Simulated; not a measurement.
# C2CdS4, a composed functional: a self-consistent calculation at fixed positions

Program: an electronic-structure code (development build), plane waves with its own PAW datasets. The cell is a known structure type with other elements put in, at an estimated volume. It was generated, and needn't be a real material.

## Input

Lengths are in Å, energies in eV and positions fractional. Keys for the starting density, mixing and convergence are left out.

```yaml
crystal:
  lattice:
    - [0.0, 5.310975, 0.0]
    - [5.310975, 0.0, 0.0]
    - [2.655487, 2.655487, -4.797593]
  atoms:
    - { symbol: C, position: [0.5, 0.5, 0.0] }
    - { symbol: C, position: [0.75, 0.25, 0.5] }
    - { symbol: Cd, position: [0.0, 0.0, 0.0] }
    - { symbol: S, position: [0.4, 0.41, 0.72] }
    - { symbol: S, position: [0.59, 0.12, 0.28] }
    - { symbol: S, position: [0.88, 0.87, 0.72] }
    - { symbol: S, position: [0.13, 0.6, 0.28] }
kpoints:
  mp_grid: { grid: [4, 4, 4], shift: [0.0, 0.0, 0.0] }
magnetization:
  spin_polarized: false
scf:
  occupations: { method: tetrahedron }
  lower_state_search: "off"
hamiltonian:
  pseudopotentials: { kind: paw }
  xc: { exchange: { rpbe: 0.62, rpw86: 0.38 }, correlation: lda }
basis:
  ecutwfc: 420
```

## Result

- Free energy: -12546.3215 eV per cell, -1792.3316 eV per atom (its zero depends on the PAW datasets)
- Valence electrons: 52
- k-points at the start of the run: 14
- Spin: not polarised

Electrons near each atom are the smooth valence density's integral over a sphere (radii in Å: C 1.06, Cd 1.40, S 1.32). The spheres may overlap, only waves up to 11 Å⁻¹ are summed, and the values aren't ionic charges.

| Atom | Electrons |
|---|---|
| C 1 | 3.25 |
| C 2 | 3.29 |
| Cd 3 | 19.03 |
| S 4 | 5.23 |
| S 5 | 5.23 |
| S 6 | 5.23 |
| S 7 | 5.23 |

Long-wave Fourier components of the smooth valence density, as its integral over the cell times exp(-iG·r), in electrons:

| h k l | d, Å | Re | Im |
|---|---|---|---|
| 0 0 1 | 4.798 | 13.5 | 0.00 |
| 0 1 0 | 4.647 | 12.5 | -2.60 |
| 0 1 1 | 4.647 | 12.5 | 2.60 |
| 1 0 0 | 4.647 | 12.5 | 2.60 |
| 1 0 1 | 4.647 | 12.5 | -2.60 |
| 1 1 1 | 3.755 | 15.3 | 0.00 |
| 1 -1 0 | 3.755 | 15.3 | 0.00 |
| 1 1 0 | 2.957 | 17.7 | 9.91 |
| 1 -1 1 | 2.957 | 17.7 | 9.91 |
| 1 -1 -1 | 2.957 | 17.7 | -9.91 |
| 1 1 2 | 2.957 | 17.7 | -9.91 |
| 0 1 2 | 2.740 | 11.4 | -1.91 |
| 0 1 -1 | 2.740 | 11.4 | 1.91 |
| 1 0 2 | 2.740 | 11.4 | 1.91 |

This state isn't known to be the ground state.
